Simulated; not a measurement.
# O2Se2La2Co2, r2SCAN +U: a self-consistent calculation at fixed positions

Program: an electronic-structure code (development build), plane waves with its own PAW datasets. The cell is a known structure type with other elements put in, at an estimated volume. It was generated, and needn't be a real material.

## Input

Lengths are in Å, energies in eV and positions fractional. Keys for the starting density, mixing and convergence are left out.

```yaml
crystal:
  lattice:
    - [4.038692, 0.0, 0.0]
    - [0.0, 4.038692, 0.0]
    - [0.0, 0.0, 8.60789]
  atoms:
    - { symbol: O, position: [0.25, 0.75, 0.0] }
    - { symbol: O, position: [0.75, 0.25, 0.0] }
    - { symbol: Se, position: [0.25, 0.25, 0.661] }
    - { symbol: Se, position: [0.75, 0.75, 0.339] }
    - { symbol: La, position: [0.25, 0.25, 0.1478] }
    - { symbol: La, position: [0.75, 0.75, 0.8522] }
    - { symbol: Co, position: [0.25, 0.75, 0.5], spin: 3.0 }
    - { symbol: Co, position: [0.75, 0.25, 0.5], spin: 3.0 }
kpoints:
  mp_grid: { grid: [5, 5, 2], shift: [0.5, 0.5, 0.5] }
magnetization:
  spin_polarized: true
scf:
  occupations: { method: cold, width: 0.1208 }
hamiltonian:
  pseudopotentials: { kind: paw }
  xc: r2scan
  hubbard:
    projectors: atomic
    sites: [{ species: Co, l: d, u_eff: 5.18 }]
    double_counting: amf
basis:
  ecutwfc: 500
```

## Result

- Free energy: -34901.5759 eV per cell, -4362.6970 eV per atom (its zero depends on the PAW datasets)
- Energy extrapolated to zero smearing: -34901.5759 eV per cell
- Valence electrons: 100
- k-points at the start of the run: 25 (the crystal's symmetry wasn't imposed)
- Spin: collinear
- Total spin moment of the cell: about 4.0 μB

Electrons near each atom are the smooth valence density's integral over a sphere (radii in Å: O 0.95, Se 1.40, La 1.40, Co 1.39). The spheres may overlap, only waves up to 11 Å⁻¹ are summed, and the values aren't ionic charges. The spin moments are the program's own, from other spheres that don't overlap.

| Atom | Electrons | Spin moment, μB |
|---|---|---|
| O 1 | 5.74 | 0.00 |
| O 2 | 5.74 | 0.00 |
| Se 3 | 15.32 | -0.01 |
| Se 4 | 15.32 | -0.01 |
| La 5 | 8.28 | 0.01 |
| La 6 | 8.28 | 0.01 |
| Co 7 | 16.50 | 1.78 |
| Co 8 | 16.50 | 1.78 |

Long-wave Fourier components of the smooth valence density, as its integral over the cell times exp(-iG·r), in electrons:

| h k l | d, Å | Re | Im |
|---|---|---|---|
| 0 0 1 | 8.608 | -25.5 | 0.00 |
| 0 0 2 | 4.304 | 24.6 | 0.00 |
| 0 1 1 | 3.656 | 12.2 | -0.03 |
| 0 1 -1 | 3.656 | -12.2 | 0.03 |
| 1 0 1 | 3.656 | 12.2 | 0.00 |
| 1 0 -1 | 3.656 | -12.2 | 0.00 |
| 0 1 2 | 2.945 | -26.9 | 0.03 |
| 0 1 -2 | 2.945 | 26.9 | -0.03 |
| 1 0 2 | 2.945 | -26.9 | 0.00 |
| 1 0 -2 | 2.945 | 26.9 | 0.00 |
| 0 0 3 | 2.869 | -1.66 | 0.00 |
| 1 1 0 | 2.856 | 4.95 | -0.08 |
| 1 -1 0 | 2.856 | -4.95 | -0.08 |
| 1 1 1 | 2.711 | -8.58 | 0.07 |

This state isn't known to be the ground state.
